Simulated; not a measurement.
# K2SnCl6, r2SCAN: a self-consistent calculation at fixed positions

Program: an electronic-structure code (development build), plane waves with its own PAW datasets. The cell is strained, with displaced atoms. It was generated, and needn't be a real material.

## Input

Lengths are in Å, energies in eV and positions fractional. Keys for the starting density, mixing and convergence are left out.

```yaml
crystal:
  lattice:
    - [0.010059, 5.104536, 5.105029]
    - [5.107253, 0.006322, 5.108766]
    - [5.105686, 5.106706, 0.007889]
  atoms:
    - { symbol: K, position: [0.248784, 0.2638, 0.230354] }
    - { symbol: K, position: [0.751017, 0.759883, 0.742151] }
    - { symbol: Sn, position: [0.003175, 0.00657, 0.989378] }
    - { symbol: Cl, position: [0.761883, 0.245441, 0.221928] }
    - { symbol: Cl, position: [0.233304, 0.738676, 0.256353] }
    - { symbol: Cl, position: [0.241386, 0.778507, 0.744625] }
    - { symbol: Cl, position: [0.739911, 0.258933, 0.74521] }
    - { symbol: Cl, position: [0.252064, 0.265589, 0.744624] }
    - { symbol: Cl, position: [0.778755, 0.752703, 0.248589] }
kpoints:
  mp_grid: { grid: [3, 3, 3], shift: [0.0, 0.0, 0.0] }
magnetization:
  spin_polarized: false
scf:
  occupations: { method: gaussian, width: 0.0417 }
  lower_state_search: "off"
hamiltonian:
  pseudopotentials: { kind: paw }
  xc: r2scan
basis:
  ecutwfc: 500
```

## Result

- Free energy: -15639.8223 eV per cell, -1737.7580 eV per atom (its zero depends on the PAW datasets)
- Energy extrapolated to zero smearing: -15639.8223 eV per cell
- Valence electrons: 74
- k-points at the start of the run: 14
- Spin: not polarised

Electrons near each atom are the smooth valence density's integral over a sphere (radii in Å: K 1.40, Sn 1.40, Cl 1.28). The spheres may overlap, only waves up to 11 Å⁻¹ are summed, and the values aren't ionic charges.

| Atom | Electrons |
|---|---|
| K 1 | 7.77 |
| K 2 | 7.77 |
| Sn 3 | 12.13 |
| Cl 4 | 6.23 |
| Cl 5 | 6.20 |
| Cl 6 | 6.22 |
| Cl 7 | 6.19 |
| Cl 8 | 6.18 |
| Cl 9 | 6.23 |

Long-wave Fourier components of the smooth valence density, as the integral over the cell of the density times exp(-iG·r), in electrons:

| h k l | d, Å | Re | Im |
|---|---|---|---|
| 1 1 1 | 5.901 | 13.7 | 0.03 |
| 0 1 0 | 5.891 | 11.4 | -0.55 |
| 0 0 1 | 5.889 | 12.4 | 0.89 |
| 1 0 0 | 5.886 | 13.7 | -0.31 |
| 1 1 0 | 5.103 | 8.19 | 2.15 |
| 1 0 1 | 5.103 | 8.08 | -1.37 |
| 0 1 1 | 5.101 | 8.44 | -0.59 |
| 1 2 1 | 3.612 | 12.2 | 1.92 |
| 1 1 2 | 3.611 | 12.0 | -0.94 |
| 2 1 1 | 3.610 | 12.3 | 0.59 |
| 0 1 -1 | 3.607 | 11.5 | -3.83 |
| 1 -1 0 | 3.605 | 12.0 | -0.51 |
| 1 0 -1 | 3.604 | 12.0 | 1.01 |
| 2 2 1 | 3.080 | 9.77 | -0.10 |

This state isn't known to be the ground state.
